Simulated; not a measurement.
# Fe4S8, r2SCAN: a self-consistent calculation at fixed positions

Program: an electronic-structure code (development build), plane waves with its own PAW datasets. The cell is strained, with displaced atoms. It was generated, and needn't be a real material. It carries a charge of +1 e.

## Input

Lengths are in Å, energies in eV and positions fractional. Keys for the starting density, mixing and convergence are left out.

```yaml
crystal:
  lattice:
    - [5.299745, -0.001719, 0.017039]
    - [-0.001719, 5.281542, -0.027]
    - [0.017039, -0.027, 5.15671]
  atoms:
    - { symbol: Fe, position: [0.009224, 0.017983, 0.012369] }
    - { symbol: Fe, position: [0.527505, 0.988403, 0.504446] }
    - { symbol: Fe, position: [0.4917, 0.514571, 0.999969] }
    - { symbol: Fe, position: [0.009473, 0.499139, 0.503923] }
    - { symbol: S, position: [0.395224, 0.382692, 0.383029] }
    - { symbol: S, position: [0.11287, 0.620273, 0.881759] }
    - { symbol: S, position: [0.877318, 0.142311, 0.603057] }
    - { symbol: S, position: [0.619713, 0.917077, 0.088609] }
    - { symbol: S, position: [0.592791, 0.627883, 0.586985] }
    - { symbol: S, position: [0.872927, 0.368823, 0.104463] }
    - { symbol: S, position: [0.118499, 0.89832, 0.386421] }
    - { symbol: S, position: [0.365439, 0.14195, 0.900149] }
kpoints:
  mp_grid: { grid: [4, 4, 4], shift: [0.0, 0.5, 0.0] }
magnetization:
  spin_polarized: false
scf:
  occupations: { method: fermi_dirac }
  lower_state_search: "off"
hamiltonian:
  pseudopotentials: { kind: paw }
  xc: r2scan
total_charge: 1
basis:
  ecutwfc: 500
```

## Result

- Free energy: -25207.7483 eV per cell, -2100.6457 eV per atom (its zero depends on the PAW datasets)
- Energy extrapolated to zero smearing: -25207.6265 eV per cell
- Valence electrons: 111
- k-points at the start of the run: 32
- Spin: not polarised

Electrons near each atom are the smooth valence density's integral over a sphere (radii in Å: Fe 1.40, S 1.32). The spheres may overlap, only waves up to 11 Å⁻¹ are summed, and the values aren't ionic charges.

| Atom | Electrons |
|---|---|
| Fe 1 | 17.13 |
| Fe 2 | 16.92 |
| Fe 3 | 16.77 |
| Fe 4 | 16.76 |
| S 5 | 5.90 |
| S 6 | 5.74 |
| S 7 | 5.87 |
| S 8 | 5.80 |
| S 9 | 6.02 |
| S 10 | 5.80 |
| S 11 | 5.72 |
| S 12 | 5.89 |

Long-wave Fourier components of the smooth valence density, as the integral over the cell of the density times exp(-iG·r), in electrons:

| h k l | d, Å | Re | Im |
|---|---|---|---|
| 1 0 0 | 5.300 | -0.28 | -0.15 |
| 0 1 0 | 5.281 | 0.29 | -1.41 |
| 0 0 1 | 5.156 | 0.13 | -0.70 |
| 1 -1 0 | 3.742 | 0.07 | 6.87 |
| 1 1 0 | 3.740 | 0.98 | -0.57 |
| 0 1 -1 | 3.709 | 1.33 | -0.34 |
| 1 0 1 | 3.708 | 0.52 | -3.44 |
| 1 0 -1 | 3.684 | -0.06 | -2.26 |
| 0 1 1 | 3.671 | -0.01 | -3.49 |
| 1 -1 1 | 3.046 | 36.6 | -3.67 |
| 1 1 -1 | 3.031 | 37.2 | -0.86 |
| 1 1 1 | 3.023 | 36.7 | -5.13 |
| 1 -1 -1 | 3.012 | 37.9 | 0.13 |
| 2 0 0 | 2.650 | 43.5 | -4.90 |

This state isn't known to be the ground state. Spin polarisation was switched off, and a magnetic state may lie much lower.
